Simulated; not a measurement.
# Cs2U2Cu2Se6, r2SCAN: a self-consistent calculation at fixed positions

Program: an electronic-structure code (development build), plane waves with its own PAW datasets. The cell matches entry 4320318 of the Crystallography Open Database, at 1.036 times its volume per atom.

## Input

Lengths are in Å, energies in eV and positions fractional. Keys for the starting density, mixing and convergence are left out.

```yaml
crystal:
  lattice:
    - [2.09679054, 7.98685796, 0.0]
    - [2.09679054, -7.98685796, 0.0]
    - [0.0, 0.0, -10.84626037]
  atoms:
    - { symbol: Cs, position: [0.74208, 0.25792, 0.75] }
    - { symbol: Cs, position: [0.25792, 0.74208, 0.25] }
    - { symbol: U, position: [0.0, 0.0, 0.0] }
    - { symbol: U, position: [0.0, 0.0, 0.5] }
    - { symbol: Cu, position: [0.46548, 0.53452, 0.75] }
    - { symbol: Cu, position: [0.53452, 0.46548, 0.25] }
    - { symbol: Se, position: [0.38121, 0.61879, 0.94283] }
    - { symbol: Se, position: [0.61879, 0.38121, 0.44283] }
    - { symbol: Se, position: [0.61879, 0.38121, 0.05717] }
    - { symbol: Se, position: [0.38121, 0.61879, 0.55717] }
    - { symbol: Se, position: [0.05695, 0.94305, 0.75] }
    - { symbol: Se, position: [0.94305, 0.05695, 0.25] }
kpoints:
  mp_grid: { grid: [5, 5, 2], shift: [0.0, 0.0, 0.5] }
magnetization:
  spin_polarized: false
scf:
  occupations: { method: fermi_dirac }
  lower_state_search: standard
hamiltonian:
  pseudopotentials: { kind: paw }
  xc: r2scan
basis:
  ecutwfc: 500
```

## Result

- Free energy: -85715.5395 eV per cell, -7142.9616 eV per atom (its zero depends on the PAW datasets)
- Energy extrapolated to zero smearing: -85715.2605 eV per cell
- Valence electrons: 180
- k-points at the start of the run: 9
- Spin: not polarised

Electrons near each atom are the smooth valence density's integral over a sphere (radii in Å: Cs 1.40, U 1.40, Cu 1.40, Se 1.40). The spheres may overlap, only waves up to 11 Å⁻¹ are summed, and the values aren't ionic charges.

| Atom | Electrons |
|---|---|
| Cs 1 | 6.71 |
| Cs 2 | 6.71 |
| U 3 | 10.75 |
| U 4 | 10.75 |
| Cu 5 | 18.49 |
| Cu 6 | 18.49 |
| Se 7 | 15.14 |
| Se 8 | 15.14 |
| Se 9 | 15.14 |
| Se 10 | 15.14 |
| Se 11 | 15.20 |
| Se 12 | 15.20 |

Long-wave Fourier components of the smooth valence density, as the integral over the cell of the density times exp(-iG·r), in electrons:

| h k l | d, Å | Re | Im |
|---|---|---|---|
| 1 -1 0 | 7.987 | 69.5 | 0.00 |
| 1 -1 1 | 6.431 | -14.9 | 0.00 |
| 1 -1 -1 | 6.431 | 14.9 | 0.00 |
| 0 0 2 | 5.423 | -12.4 | 0.00 |
| 1 -1 2 | 4.487 | -19.2 | 0.00 |
| 1 -1 -2 | 4.487 | -19.2 | 0.00 |
| 0 1 0 | 4.056 | -30.0 | 0.00 |
| 1 0 0 | 4.056 | -30.0 | 0.00 |
| 2 -2 0 | 3.993 | -1.16 | 0.00 |
| 0 1 1 | 3.799 | -18.7 | 0.00 |
| 0 1 -1 | 3.799 | 18.7 | 0.00 |
| 1 0 1 | 3.799 | 18.7 | 0.00 |
| 1 0 -1 | 3.799 | -18.7 | 0.00 |
| 2 -2 1 | 3.748 | -4.03 | 0.00 |

This state isn't known to be the ground state.
